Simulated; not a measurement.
# Hf2Pd4, a composed functional: a self-consistent calculation at fixed positions

Program: an electronic-structure code (development build), plane waves with its own PAW datasets. The cell is a known structure type with other elements put in, at an estimated volume. It was generated, and needn't be a real material.

## Input

Lengths are in Å, energies in eV and positions fractional. Keys for the starting density, mixing and convergence are left out.

```yaml
crystal:
  lattice:
    - [0.0, 3.6633709, 3.6633709]
    - [3.6633709, 0.0, 3.6633709]
    - [3.6633709, 3.6633709, 0.0]
  atoms:
    - { symbol: Hf, position: [0.0, 0.0, 0.0] }
    - { symbol: Hf, position: [0.25, 0.25, 0.25] }
    - { symbol: Pd, position: [0.625, 0.625, 0.625] }
    - { symbol: Pd, position: [0.125, 0.625, 0.625] }
    - { symbol: Pd, position: [0.625, 0.625, 0.125] }
    - { symbol: Pd, position: [0.625, 0.125, 0.625] }
kpoints:
  mp_grid: { grid: [4, 4, 4], shift: [0.0, 0.0, 0.0] }
magnetization:
  spin_polarized: false
scf:
  occupations: { method: methfessel_paxton, width: 0.026 }
  lower_state_search: "off"
hamiltonian:
  pseudopotentials: { kind: paw }
  xc: { exchange: r2scan, correlation: pbe }
basis:
  ecutwfc: 500
```

## Result

- Free energy: -59405.7601 eV per cell, -9900.9600 eV per atom (its zero depends on the PAW datasets)
- Energy extrapolated to zero smearing: -59405.7599 eV per cell
- Valence electrons: 124
- k-points at the start of the run: 8
- Spin: not polarised

Electrons near each atom are the smooth valence density's integral over a sphere (radii in Å: Hf 1.40, Pd 1.40). The spheres may overlap, only waves up to 11 Å⁻¹ are summed, and the values aren't ionic charges.

| Atom | Electrons |
|---|---|
| Hf 1 | 23.82 |
| Hf 2 | 23.82 |
| Pd 3 | 17.65 |
| Pd 4 | 17.65 |
| Pd 5 | 17.65 |
| Pd 6 | 17.65 |

Long-wave Fourier components of the smooth valence density, as the integral over the cell of the density times exp(-iG·r), in electrons:

| h k l | d, Å | Re | Im |
|---|---|---|---|
| 0 1 0 | 4.230 | 0.44 | -0.44 |
| 1 0 0 | 4.230 | 0.44 | -0.44 |
| 0 0 1 | 4.230 | 0.44 | -0.44 |
| 1 1 1 | 4.230 | 0.44 | 0.44 |
| 0 1 -1 | 2.590 | 31.0 | 0.00 |
| 1 0 -1 | 2.590 | 31.0 | 0.00 |
| 1 2 1 | 2.590 | 31.0 | 0.00 |
| 1 -1 0 | 2.590 | 31.0 | 0.00 |
| 2 1 1 | 2.590 | 31.0 | 0.00 |
| 1 1 2 | 2.590 | 31.0 | 0.00 |
| 1 -1 1 | 2.209 | 25.5 | -25.5 |
| 1 -1 -1 | 2.209 | 25.5 | 25.5 |
| 0 1 2 | 2.209 | 25.5 | 25.5 |
| 0 2 1 | 2.209 | 25.5 | 25.5 |

This state isn't known to be the ground state.
